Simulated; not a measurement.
# Pt9B3Pr3, r2SCAN +U: a self-consistent calculation at fixed positions

Program: an electronic-structure code (development build), plane waves with its own PAW datasets. The cell is a slab in vacuum. It was generated, and needn't be a real material.

## Input

Lengths are in Å, energies in eV and positions fractional. Keys for the starting density, mixing and convergence are left out.

```yaml
crystal:
  lattice:
    - [6.568476, 0.0, 0.0]
    - [0.060416, -4.128747, 0.0]
    - [0.0, 0.0, 25.12696152]
  atoms:
    - { symbol: Pt, position: [0.206937, 0.511993, 0.39984814] }
    - { symbol: Pt, position: [0.779874, 0.537681, 0.52896083] }
    - { symbol: Pt, position: [0.340923, 0.557906, 0.65151727] }
    - { symbol: Pt, position: [0.414994, 0.98004, 0.33828205] }
    - { symbol: Pt, position: [0.997893, 0.000247, 0.45793028] }
    - { symbol: Pt, position: [0.541705, 0.017812, 0.58819013] }
    - { symbol: B, position: [0.516643, 0.510538, 0.35272882] }
    - { symbol: B, position: [0.063229, 0.560532, 0.48040143] }
    - { symbol: B, position: [0.650385, 0.552211, 0.60860589] }
    - { symbol: Pr, position: [0.928762, 0.992013, 0.34501461] }
    - { symbol: Pr, position: [0.4841, 0.021962, 0.4678323] }
    - { symbol: Pr, position: [0.071042, 0.036044, 0.5848055] }
    - { symbol: Pt, position: [0.744439, 0.502412, 0.41212221] }
    - { symbol: Pt, position: [0.328323, 0.521708, 0.55084257] }
    - { symbol: Pt, position: [0.886886, 0.568655, 0.66171795] }
kpoints:
  mp_grid: { grid: [3, 4, 1], shift: [0.5, 0.5, 0.0] }
magnetization:
  spin_polarized: false
scf:
  occupations: { method: gaussian, width: 0.1271 }
hamiltonian:
  pseudopotentials: { kind: paw }
  xc: r2scan
  hubbard:
    projectors: all-electron-ortho-atomic
    sites: [{ species: Pr, l: f, u_eff: 3.49 }]
efield:
  axis: 3
  dipole_correction: true
basis:
  ecutwfc: 500
```

## Result

- Free energy: -134145.8354 eV per cell, -8943.0557 eV per atom (its zero depends on the PAW datasets)
- Energy extrapolated to zero smearing: -134145.8025 eV per cell
- Valence electrons: 210
- k-points at the start of the run: 6
- Spin: not polarised

Electrons near each atom are the smooth valence density's integral over a sphere (radii in Å: Pt 1.40, B 1.15, Pr 1.40). The spheres may overlap, only waves up to 11 Å⁻¹ are summed, and the values aren't ionic charges.

| Atom | Electrons |
|---|---|
| Pt 1 | 17.06 |
| Pt 2 | 17.09 |
| Pt 3 | 16.91 |
| Pt 4 | 17.01 |
| Pt 5 | 17.25 |
| Pt 6 | 17.16 |
| B 7 | 2.80 |
| B 8 | 3.00 |
| B 9 | 3.03 |
| Pr 10 | 10.37 |
| Pr 11 | 10.34 |
| Pr 12 | 10.43 |
| Pt 13 | 17.18 |
| Pt 14 | 17.28 |
| Pt 15 | 16.93 |

Eigenvalues of the Hubbard occupation matrices (for one spin):

- Pr 10 4f: 0.01 0.01 0.01 0.01 0.01 0.02 1.00
- Pr 11 4f: 0.01 0.01 0.01 0.01 0.02 0.03 0.99
- Pr 12 4f: 0.01 0.01 0.01 0.01 0.03 0.03 0.98

Long-wave Fourier components of the smooth valence density, as its integral over the cell times exp(-iG·r), in electrons:

| h k l | d, Å | Re | Im |
|---|---|---|---|
| 0 0 1 | 25.127 | -164 | 0.76 |
| 0 0 2 | 12.563 | 60.4 | -1.58 |
| 0 0 3 | 8.376 | 25.3 | 2.07 |
| 1 0 0 | 6.568 | -4.12 | -4.49 |
| 1 0 1 | 6.354 | 0.37 | 0.14 |
| 1 0 -1 | 6.354 | 3.60 | 2.46 |
| 0 0 4 | 6.282 | -47.7 | -2.24 |
| 1 0 2 | 5.820 | 2.37 | 15.4 |
| 1 0 -2 | 5.820 | 3.32 | -3.75 |
| 1 0 3 | 5.168 | -1.74 | -33.8 |
| 1 0 -3 | 5.168 | -12.3 | 10.8 |
| 0 0 5 | 5.025 | 21.3 | 3.24 |
| 1 0 4 | 4.540 | -0.03 | 40.0 |
| 1 0 -4 | 4.540 | 16.3 | -16.6 |

This state isn't known to be the ground state.
